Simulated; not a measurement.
# LuSn3, r2SCAN: a self-consistent calculation at fixed positions

Program: an electronic-structure code (development build), plane waves with its own PAW datasets. The cell is a known structure type with other elements put in, at an estimated volume. It was generated, and needn't be a real material.

## Input

Lengths are in Å, energies in eV and positions fractional. Keys for the starting density, mixing and convergence are left out.

```yaml
crystal:
  lattice:
    - [4.530981, 0.0, 0.0]
    - [0.0, 4.530981, 0.0]
    - [0.0, 0.0, 4.530981]
  atoms:
    - { symbol: Lu, position: [0.0, 0.0, 0.0] }
    - { symbol: Sn, position: [0.0, 0.5, 0.5] }
    - { symbol: Sn, position: [0.5, 0.0, 0.5] }
    - { symbol: Sn, position: [0.5, 0.5, 0.0] }
kpoints:
  mp_grid: { grid: [4, 4, 4], shift: [0.5, 0.5, 0.5] }
magnetization:
  spin_polarized: false
scf:
  occupations: { method: fermi_dirac }
  lower_state_search: "off"
hamiltonian:
  pseudopotentials: { kind: paw }
  xc: r2scan
basis:
  ecutwfc: 500
```

## Result

- Free energy: -32860.5965 eV per cell, -8215.1491 eV per atom (its zero depends on the PAW datasets)
- Energy extrapolated to zero smearing: -32860.5473 eV per cell
- Valence electrons: 67
- k-points at the start of the run: 4
- Spin: not polarised

Electrons near each atom are the smooth valence density's integral over a sphere (radii in Å: Lu 1.40, Sn 1.40). The spheres may overlap, only waves up to 11 Å⁻¹ are summed, and the values aren't ionic charges.

| Atom | Electrons |
|---|---|
| Lu 1 | 22.88 |
| Sn 2 | 12.33 |
| Sn 3 | 12.33 |
| Sn 4 | 12.33 |

Long-wave Fourier components of the smooth valence density, as its integral over the cell times exp(-iG·r), in electrons:

| h k l | d, Å | Re | Im |
|---|---|---|---|
| 0 0 1 | 4.531 | 9.93 | 0.00 |
| 0 1 0 | 4.531 | 9.93 | 0.00 |
| 1 0 0 | 4.531 | 9.93 | 0.00 |
| 0 1 1 | 3.204 | 9.10 | 0.00 |
| 0 1 -1 | 3.204 | 9.10 | 0.00 |
| 1 0 1 | 3.204 | 9.10 | 0.00 |
| 1 0 -1 | 3.204 | 9.10 | 0.00 |
| 1 1 0 | 3.204 | 9.10 | 0.00 |
| 1 -1 0 | 3.204 | 9.10 | 0.00 |
| 1 1 1 | 2.616 | 37.2 | 0.00 |
| 1 1 -1 | 2.616 | 37.2 | 0.00 |
| 1 -1 1 | 2.616 | 37.2 | 0.00 |
| 1 -1 -1 | 2.616 | 37.2 | 0.00 |
| 0 0 2 | 2.265 | 32.3 | 0.00 |

This state isn't known to be the ground state.
